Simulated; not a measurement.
# P2Eu2Co2, r2SCAN: a self-consistent calculation at fixed positions

Program: an electronic-structure code (development build), plane waves with its own PAW datasets. The cell is a known structure type with other elements put in, at an estimated volume. It was generated, and needn't be a real material.

## Input

Lengths are in Å, energies in eV and positions fractional. Keys for the starting density, mixing and convergence are left out.

```yaml
crystal:
  lattice:
    - [3.97885037, 0.0, 0.0]
    - [0.0, 3.97885037, 0.0]
    - [0.0, 0.0, 8.14872487]
  atoms:
    - { symbol: P, position: [0.25, 0.25, 0.1681] }
    - { symbol: P, position: [0.75, 0.75, 0.8319] }
    - { symbol: Eu, position: [0.25, 0.25, 0.83066] }
    - { symbol: Eu, position: [0.75, 0.75, 0.16934] }
    - { symbol: Co, position: [0.25, 0.25, 0.44808] }
    - { symbol: Co, position: [0.75, 0.75, 0.55192] }
kpoints:
  mp_grid: { grid: [5, 5, 3], shift: [0.5, 0.5, 0.0] }
magnetization:
  spin_polarized: false
scf:
  occupations: { method: gaussian, width: 0.0175 }
  lower_state_search: standard
hamiltonian:
  pseudopotentials: { kind: paw }
  xc: r2scan
basis:
  ecutwfc: 500
```

## Result

- Free energy: -29327.9157 eV per cell, -4887.9860 eV per atom (its zero depends on the PAW datasets)
- Energy extrapolated to zero smearing: -29327.9151 eV per cell
- Valence electrons: 78
- k-points at the start of the run: 38 (the crystal's symmetry wasn't imposed)
- Spin: not polarised

Electrons near each atom are the smooth valence density's integral over a sphere (radii in Å: P 1.39, Eu 1.40, Co 1.39). The spheres may overlap, only waves up to 11 Å⁻¹ are summed, and the values aren't ionic charges.

| Atom | Electrons |
|---|---|
| P 1 | 4.75 |
| P 2 | 4.75 |
| Eu 3 | 14.75 |
| Eu 4 | 14.75 |
| Co 5 | 16.15 |
| Co 6 | 16.15 |

Long-wave Fourier components of the smooth valence density, as its integral over the cell times exp(-iG·r), in electrons:

| h k l | d, Å | Re | Im |
|---|---|---|---|
| 0 0 1 | 8.149 | -11.4 | 0.00 |
| 0 0 2 | 4.074 | 7.04 | 0.00 |
| 0 1 1 | 3.575 | 6.06 | 0.00 |
| 0 1 -1 | 3.575 | -6.06 | 0.00 |
| 1 0 1 | 3.575 | 6.06 | 0.00 |
| 1 0 -1 | 3.575 | -6.06 | 0.00 |
| 0 1 2 | 2.847 | 27.6 | 0.00 |
| 0 1 -2 | 2.847 | -27.6 | 0.00 |
| 1 0 2 | 2.847 | 27.6 | 0.00 |
| 1 0 -2 | 2.847 | -27.6 | 0.00 |
| 1 1 0 | 2.813 | -45.2 | -0.01 |
| 1 -1 0 | 2.813 | 45.2 | 0.00 |
| 0 0 3 | 2.716 | -33.6 | 0.00 |
| 1 1 1 | 2.659 | 12.6 | 0.00 |

This state isn't known to be the ground state.
